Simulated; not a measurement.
# K4Ag2As2, PBE: a self-consistent calculation at fixed positions

Program: an electronic-structure code (development build), plane waves with its own PAW datasets. The cell matches entry 7209309 of the Crystallography Open Database, at 1.008 times its volume per atom.

## Input

Lengths are in Å, energies in eV and positions fractional. Keys for the starting density, mixing and convergence are left out.

```yaml
crystal:
  lattice:
    - [5.023378, 3.970574, 0.0]
    - [5.023378, -3.970574, 0.0]
    - [0.0, 0.0, -6.036075]
  atoms:
    - { symbol: K, position: [0.6873, 0.9699, 0.753] }
    - { symbol: K, position: [0.3127, 0.0301, 0.253] }
    - { symbol: K, position: [0.9699, 0.6873, 0.247] }
    - { symbol: K, position: [0.0301, 0.3127, 0.747] }
    - { symbol: Ag, position: [0.4982, 0.4982, 0.0] }
    - { symbol: Ag, position: [0.5018, 0.5018, 0.5] }
    - { symbol: As, position: [0.2419, 0.7581, 0.75] }
    - { symbol: As, position: [0.7581, 0.2419, 0.25] }
kpoints:
  mp_grid: { grid: [3, 3, 3], shift: [0.5, 0.5, 0.0] }
magnetization:
  spin_polarized: false
scf:
  occupations: { method: fermi_dirac }
  lower_state_search: "off"
hamiltonian:
  pseudopotentials: { kind: paw }
  xc: pbe
basis:
  ecutwfc: 420
```

## Result

- Free energy: -31047.7561 eV per cell, -3880.9695 eV per atom (its zero depends on the PAW datasets)
- Energy extrapolated to zero smearing: -31047.7558 eV per cell
- Valence electrons: 104
- k-points at the start of the run: 8
- Spin: not polarised

Electrons near each atom are the smooth valence density's integral over a sphere (radii in Å: K 1.40, Ag 1.40, As 1.40). The spheres may overlap, only waves up to 11 Å⁻¹ are summed, and the values aren't ionic charges.

| Atom | Electrons |
|---|---|
| K 1 | 7.84 |
| K 2 | 7.84 |
| K 3 | 7.84 |
| K 4 | 7.84 |
| Ag 5 | 18.09 |
| Ag 6 | 18.09 |
| As 7 | 14.05 |
| As 8 | 14.05 |

Long-wave Fourier components of the smooth valence density, as the integral over the cell of the density times exp(-iG·r), in electrons:

| h k l | d, Å | Re | Im |
|---|---|---|---|
| 0 1 0 | 6.230 | -23.9 | 0.00 |
| 1 0 0 | 6.230 | -23.9 | 0.00 |
| 1 1 0 | 5.023 | 43.2 | 0.00 |
| 0 1 1 | 4.335 | -15.1 | -0.08 |
| 0 1 -1 | 4.335 | 15.1 | -0.08 |
| 1 0 1 | 4.335 | 15.1 | -0.08 |
| 1 0 -1 | 4.335 | -15.1 | -0.08 |
| 1 -1 0 | 3.971 | 0.94 | 0.00 |
| 1 1 1 | 3.861 | 0.00 | 1.05 |
| 1 1 -1 | 3.861 | 0.00 | 1.05 |
| 1 -1 1 | 3.317 | -19.2 | 0.00 |
| 1 -1 -1 | 3.317 | 19.2 | 0.00 |
| 0 2 0 | 3.115 | 7.79 | 0.00 |
| 2 0 0 | 3.115 | 7.79 | 0.00 |

This state isn't known to be the ground state.
